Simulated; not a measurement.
# Li4Si2Ga2, PBEsol: a self-consistent calculation at fixed positions

Program: an electronic-structure code (development build), plane waves with its own PAW datasets. The cell is a known structure type with other elements put in, then strained and with its atoms displaced. It was generated, and needn't be a real material.

## Input

Lengths are in Å, energies in eV and positions fractional. Keys for the starting density, mixing and convergence are left out.

```yaml
crystal:
  lattice:
    - [4.280992, -4.0e-06, 1.2e-05]
    - [-5.0e-06, 6.096398, -2.9e-05]
    - [1.5e-05, -2.7e-05, 5.644785]
  atoms:
    - { symbol: Li, position: [0.991919, 0.241409, 0.59584] }
    - { symbol: Li, position: [0.008143, 0.753458, 0.608522] }
    - { symbol: Li, position: [0.484999, 0.239815, 0.404288] }
    - { symbol: Li, position: [0.47787, 0.760559, 0.416449] }
    - { symbol: Si, position: [0.986926, 0.515132, 0.285002] }
    - { symbol: Si, position: [0.500293, 0.998639, 0.682071] }
    - { symbol: Ga, position: [0.013251, 0.015176, 0.111538] }
    - { symbol: Ga, position: [0.467743, 0.499558, 0.895886] }
kpoints:
  mp_grid: { grid: [4, 3, 3], shift: [0.5, 0.0, 0.5] }
magnetization:
  spin_polarized: false
scf:
  occupations: { method: fermi_dirac }
  lower_state_search: "off"
hamiltonian:
  pseudopotentials: { kind: paw }
  xc: pbesol
basis:
  ecutwfc: 420
```

## Result

- Free energy: -9539.4301 eV per cell, -1192.4288 eV per atom (its zero depends on the PAW datasets)
- Energy extrapolated to zero smearing: -9539.3731 eV per cell
- Valence electrons: 46
- k-points at the start of the run: 18
- Spin: not polarised

Electrons near each atom are the smooth valence density's integral over a sphere (radii in Å: Li 1.40, Si 1.40, Ga 1.40). The spheres may overlap, only waves up to 11 Å⁻¹ are summed, and the values aren't ionic charges.

| Atom | Electrons |
|---|---|
| Li 1 | 2.89 |
| Li 2 | 2.93 |
| Li 3 | 3.00 |
| Li 4 | 3.07 |
| Si 5 | 3.02 |
| Si 6 | 3.15 |
| Ga 7 | 11.60 |
| Ga 8 | 11.61 |

Long-wave Fourier components of the smooth valence density, as its integral over the cell times exp(-iG·r), in electrons:

| h k l | d, Å | Re | Im |
|---|---|---|---|
| 0 1 0 | 6.096 | 0.52 | -0.82 |
| 0 0 1 | 5.645 | 7.81 | -0.26 |
| 1 0 0 | 4.281 | 0.17 | -3.36 |
| 0 1 -1 | 4.142 | -0.45 | 8.36 |
| 0 1 1 | 4.142 | -1.91 | -10.0 |
| 1 -1 0 | 3.503 | 15.8 | 1.76 |
| 1 1 0 | 3.503 | 16.3 | 0.25 |
| 1 0 1 | 3.411 | 0.86 | -12.1 |
| 1 0 -1 | 3.411 | -0.23 | 8.51 |
| 0 2 0 | 3.048 | 12.8 | -1.97 |
| 1 -1 1 | 2.977 | 13.7 | 1.15 |
| 1 1 -1 | 2.977 | 16.4 | 0.39 |
| 1 1 1 | 2.977 | 12.1 | 0.42 |
| 1 -1 -1 | 2.977 | 16.1 | 1.67 |

This state isn't known to be the ground state.
